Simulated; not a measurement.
# Rh6As4Yb, PBE: a self-consistent calculation at fixed positions

Program: an electronic-structure code (development build), plane waves with its own PAW datasets. The cell is strained, with displaced atoms. It was generated, and needn't be a real material.

## Input

Lengths are in Å, energies in eV and positions fractional. Keys for the starting density, mixing and convergence are left out.

```yaml
crystal:
  lattice:
    - [6.92367, -0.142716, -9.7e-05]
    - [-3.585431, 6.280327, 0.026351]
    - [-5.0e-05, 0.015822, 3.624935]
  atoms:
    - { symbol: Rh, position: [0.198511, 0.790762, 0.487861] }
    - { symbol: Rh, position: [0.587331, 0.798248, 0.488274] }
    - { symbol: Rh, position: [0.208842, 0.382873, 0.487269] }
    - { symbol: As, position: [0.817439, 0.203644, 0.512606] }
    - { symbol: As, position: [0.385155, 0.206231, 0.5264] }
    - { symbol: As, position: [0.798874, 0.64439, 0.522586] }
    - { symbol: As, position: [0.340057, 0.670706, 0.006396] }
    - { symbol: Yb, position: [0.967618, 0.985553, 0.99256] }
    - { symbol: Rh, position: [0.561459, 0.480765, 0.99378] }
    - { symbol: Rh, position: [0.932132, 0.475671, 0.966435] }
    - { symbol: Rh, position: [0.54853, 0.081985, 0.005081] }
kpoints:
  mp_grid: { grid: [3, 3, 5], shift: [0.5, 0.5, 0.5] }
magnetization:
  spin_polarized: false
scf:
  occupations: { method: fermi_dirac }
  lower_state_search: "off"
hamiltonian:
  pseudopotentials: { kind: paw }
  xc: pbe
basis:
  ecutwfc: 420
```

## Result

- Free energy: -71641.1225 eV per cell, -6512.8293 eV per atom (its zero depends on the PAW datasets)
- Energy extrapolated to zero smearing: -71640.9916 eV per cell
- Valence electrons: 186
- k-points at the start of the run: 23
- Spin: not polarised

Electrons near each atom are the smooth valence density's integral over a sphere (radii in Å: Rh 1.40, As 1.40, Yb 1.40). The spheres may overlap, only waves up to 11 Å⁻¹ are summed, and the values aren't ionic charges.

| Atom | Electrons |
|---|---|
| Rh 1 | 16.65 |
| Rh 2 | 16.96 |
| Rh 3 | 16.82 |
| As 4 | 14.79 |
| As 5 | 14.77 |
| As 6 | 15.07 |
| As 7 | 15.04 |
| Yb 8 | 22.26 |
| Rh 9 | 16.88 |
| Rh 10 | 16.69 |
| Rh 11 | 16.64 |

Long-wave Fourier components of the smooth valence density, as its integral over the cell times exp(-iG·r), in electrons:

| h k l | d, Å | Re | Im |
|---|---|---|---|
| 0 1 0 | 6.205 | -5.37 | 5.87 |
| 1 -1 0 | 6.150 | 0.00 | 4.99 |
| 1 0 0 | 5.942 | -5.33 | 4.59 |
| 0 0 1 | 3.625 | -4.18 | 4.57 |
| 1 -2 0 | 3.616 | 4.40 | 2.35 |
| 1 1 0 | 3.489 | 5.57 | 3.61 |
| 2 -1 0 | 3.460 | 7.31 | 4.67 |
| 0 1 1 | 3.142 | 5.15 | -2.28 |
| 1 -1 -1 | 3.128 | -5.23 | -3.93 |
| 0 1 -1 | 3.118 | -0.45 | 1.92 |
| 1 -1 1 | 3.117 | 3.50 | -2.88 |
| 0 2 0 | 3.103 | 0.37 | -7.26 |
| 1 0 1 | 3.100 | -0.41 | 12.4 |
| 1 0 -1 | 3.089 | 7.10 | 6.92 |

This state isn't known to be the ground state.
